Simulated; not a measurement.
# Ir2Mg2, HSE06: a self-consistent calculation at fixed positions

Program: an electronic-structure code (development build), plane waves with its own PAW datasets. The cell is a known structure type with other elements put in, then strained and with its atoms displaced. It was generated, and needn't be a real material.

## Input

Lengths are in Å, energies in eV and positions fractional. Keys for the starting density, mixing and convergence are left out.

```yaml
crystal:
  lattice:
    - [4.294342, 0.067189, -0.061241]
    - [0.081259, 5.550441, -0.016115]
    - [-0.038376, -0.013601, 4.802816]
  atoms:
    - { symbol: Ir, position: [0.928099, 0.192057, 0.273001] }
    - { symbol: Ir, position: [0.971472, 0.823863, 0.722772] }
    - { symbol: Mg, position: [0.439377, 0.697916, 0.13953] }
    - { symbol: Mg, position: [0.503162, 0.275671, 0.697442] }
kpoints:
  mp_grid: { grid: [3, 2, 3], shift: [0, 0, 0] }
magnetization:
  spin_polarized: false
scf:
  occupations: { method: fermi_dirac }
hamiltonian:
  pseudopotentials: { kind: paw }
  xc: hse06
basis:
  ecutwfc: 420
```

## Result

The hybrid ran on the mesh above. Its free energy and density were then corrected to a 4×3×4 mesh, by adding the change that a PBE run showed between the two meshes.

- Free energy: -27716.2427 eV per cell, -6929.0607 eV per atom (its zero depends on the PAW datasets)
- Valence electrons: 54
- k-points at the start of the run: 10
- Spin: not polarised

Electrons near each atom are the smooth valence density's integral over a sphere (radii in Å: Ir 1.40, Mg 1.40). The spheres may overlap, only waves up to 11 Å⁻¹ are summed, and the values aren't ionic charges.

| Atom | Electrons |
|---|---|
| Ir 1 | 15.48 |
| Ir 2 | 15.48 |
| Mg 3 | 8.60 |
| Mg 4 | 8.64 |

Long-wave Fourier components of the smooth valence density, as its integral over the cell times exp(-iG·r), in electrons:

| h k l | d, Å | Re | Im |
|---|---|---|---|
| 0 1 0 | 5.548 | 7.50 | -0.95 |
| 0 0 1 | 4.802 | -1.69 | 1.45 |
| 1 0 0 | 4.292 | 8.90 | 5.19 |
| 0 1 -1 | 3.640 | 5.99 | 5.17 |
| 0 1 1 | 3.622 | -11.2 | 8.72 |
| 1 1 0 | 3.446 | 17.5 | 4.76 |
| 1 -1 0 | 3.346 | 6.16 | 2.18 |
| 1 0 -1 | 3.236 | -5.65 | -1.99 |
| 1 0 1 | 3.166 | -4.51 | -3.61 |
| 1 1 -1 | 2.828 | 26.4 | 0.24 |
| 0 2 0 | 2.774 | -24.1 | -0.73 |
| 1 1 1 | 2.772 | -23.9 | -12.3 |
| 1 -1 -1 | 2.764 | -28.9 | -0.88 |
| 1 -1 1 | 2.728 | 25.9 | 13.6 |

This state isn't known to be the ground state.
